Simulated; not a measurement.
# Au4Y8, PBE: a self-consistent calculation at fixed positions

Program: an electronic-structure code (development build), plane waves with its own PAW datasets. The cell is strained, with displaced atoms. It was generated, and needn't be a real material.

## Input

Lengths are in Å, energies in eV and positions fractional. Keys for the starting density, mixing and convergence are left out.

```yaml
crystal:
  lattice:
    - [7.160899, -0.002666, 0.026558]
    - [-0.001848, 4.948243, 0.003496]
    - [0.033251, 0.006314, 8.98299]
  atoms:
    - { symbol: Au, position: [0.242284, 0.259608, 0.407051] }
    - { symbol: Au, position: [0.267236, 0.765093, 0.902718] }
    - { symbol: Au, position: [0.728306, 0.211711, 0.099452] }
    - { symbol: Au, position: [0.761522, 0.759069, 0.605245] }
    - { symbol: "Y", position: [0.153365, 0.256732, 0.073415] }
    - { symbol: "Y", position: [0.365307, 0.741907, 0.57925] }
    - { symbol: "Y", position: [0.633437, 0.258826, 0.428911] }
    - { symbol: "Y", position: [0.852713, 0.748239, 0.927381] }
    - { symbol: "Y", position: [0.017455, 0.248255, 0.676977] }
    - { symbol: "Y", position: [0.490565, 0.762085, 0.184139] }
    - { symbol: "Y", position: [0.501136, 0.260226, 0.831399] }
    - { symbol: "Y", position: [0.980737, 0.774565, 0.331389] }
kpoints:
  mp_grid: { grid: [3, 4, 2], shift: [0.0, 0.5, 0.0] }
magnetization:
  spin_polarized: false
scf:
  occupations: { method: fermi_dirac }
  lower_state_search: "off"
hamiltonian:
  pseudopotentials: { kind: paw }
  xc: pbe
basis:
  ecutwfc: 420
```

## Result

- Free energy: -83394.4558 eV per cell, -6949.5380 eV per atom (its zero depends on the PAW datasets)
- Energy extrapolated to zero smearing: -83394.2842 eV per cell
- Valence electrons: 164
- k-points at the start of the run: 12
- Spin: not polarised

Electrons near each atom are the smooth valence density's integral over a sphere (radii in Å: Au 1.40, Y 1.40). The spheres may overlap, only waves up to 11 Å⁻¹ are summed, and the values aren't ionic charges.

| Atom | Electrons |
|---|---|
| Au 1 | 17.93 |
| Au 2 | 17.93 |
| Au 3 | 17.92 |
| Au 4 | 17.93 |
| Y 5 | 8.87 |
| Y 6 | 8.92 |
| Y 7 | 8.92 |
| Y 8 | 8.88 |
| Y 9 | 8.80 |
| Y 10 | 8.83 |
| Y 11 | 8.84 |
| Y 12 | 8.79 |

Long-wave Fourier components of the smooth valence density, as its integral over the cell times exp(-iG·r), in electrons:

| h k l | d, Å | Re | Im |
|---|---|---|---|
| 0 0 1 | 8.983 | -0.16 | 1.15 |
| 1 0 0 | 7.161 | -3.77 | -0.73 |
| 1 0 1 | 5.620 | -0.56 | 1.07 |
| 1 0 -1 | 5.579 | -1.95 | -0.96 |
| 0 1 0 | 4.948 | 5.37 | 0.29 |
| 0 0 2 | 4.491 | 20.2 | -0.05 |
| 0 1 1 | 4.337 | -17.7 | -1.67 |
| 0 1 -1 | 4.332 | 25.5 | 2.32 |
| 1 -1 0 | 4.072 | 3.38 | 3.14 |
| 1 1 0 | 4.069 | -1.90 | 4.91 |
| 1 0 2 | 3.818 | 33.9 | -1.82 |
| 1 0 -2 | 3.792 | -35.0 | -1.81 |
| 1 1 1 | 3.714 | 29.3 | 0.36 |
| 1 -1 1 | 3.713 | -27.3 | 1.01 |

This state isn't known to be the ground state.
